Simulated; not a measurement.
# Pt2V2, a composed functional: a self-consistent calculation at fixed positions

Program: an electronic-structure code (development build), plane waves with its own PAW datasets. The cell is strained, with displaced atoms. It was generated, and needn't be a real material.

## Input

Lengths are in Å, energies in eV and positions fractional. Keys for the starting density, mixing and convergence are left out.

```yaml
crystal:
  lattice:
    - [3.779226, 0.034525, 0.001707]
    - [0.034525, 3.917417, 0.085747]
    - [0.001739, 0.087322, 3.720662]
  atoms:
    - { symbol: Pt, position: [0.005818, 0.966785, 0.006657], spin: 0.0 }
    - { symbol: Pt, position: [0.580009, 0.573395, 0.960464], spin: 0.0 }
    - { symbol: V, position: [0.963547, 0.493076, 0.456376], spin: 2.0 }
    - { symbol: V, position: [0.458876, 0.06767, 0.500941], spin: -2.0 }
kpoints:
  mp_grid: { grid: [3, 3, 3], shift: [0, 0, 0] }
magnetization:
  spin_polarized: true
scf:
  occupations: { method: cold, width: 0.2076 }
hamiltonian:
  pseudopotentials: { kind: paw }
  xc: { preset: r2scan0, exx: 0.055 }
basis:
  ecutwfc: 500
```

## Result

The hybrid ran on the mesh above. Its free energy and density were then corrected to a 5×5×5 mesh, by adding the change that an r2SCAN run showed between the two meshes.

- Free energy: -30904.9963 eV per cell, -7726.2491 eV per atom (its zero depends on the PAW datasets)
- Valence electrons: 62
- k-points at the start of the run: 14
- Spin: collinear
- Total spin moment of the cell: about -0.2 μB

Electrons near each atom are the smooth valence density's integral over a sphere (radii in Å: Pt 1.40, V 1.40). The spheres may overlap, only waves up to 11 Å⁻¹ are summed, and the values aren't ionic charges. The spin moments are the program's own, from other spheres that don't overlap.

| Atom | Electrons | Spin moment, μB |
|---|---|---|
| Pt 1 | 17.62 | 0.00 |
| Pt 2 | 17.68 | -0.04 |
| V 3 | 12.77 | 0.71 |
| V 4 | 12.49 | -1.41 |

Long-wave Fourier components of the smooth valence density, as its integral over the cell times exp(-iG·r), in electrons:

| h k l | d, Å | Re | Im |
|---|---|---|---|
| 0 1 0 | 3.914 | 0.22 | 4.11 |
| 1 0 0 | 3.779 | 1.67 | 5.50 |
| 0 0 1 | 3.718 | 6.45 | 0.07 |
| 0 1 1 | 2.759 | 0.42 | 9.52 |
| 1 1 0 | 2.743 | 0.31 | -7.31 |
| 1 -1 0 | 2.695 | 5.77 | -9.09 |
| 1 0 1 | 2.651 | 0.98 | -0.15 |
| 1 0 -1 | 2.650 | 2.33 | 8.94 |
| 0 1 -1 | 2.636 | 2.48 | 9.92 |
| 1 1 1 | 2.242 | 25.2 | -1.79 |
| 1 -1 -1 | 2.215 | 25.8 | -0.18 |
| 1 1 -1 | 2.174 | 22.0 | -6.24 |
| 1 -1 1 | 2.150 | 24.1 | 6.03 |
| 0 2 0 | 1.957 | 18.4 | -6.05 |

This state isn't known to be the ground state.
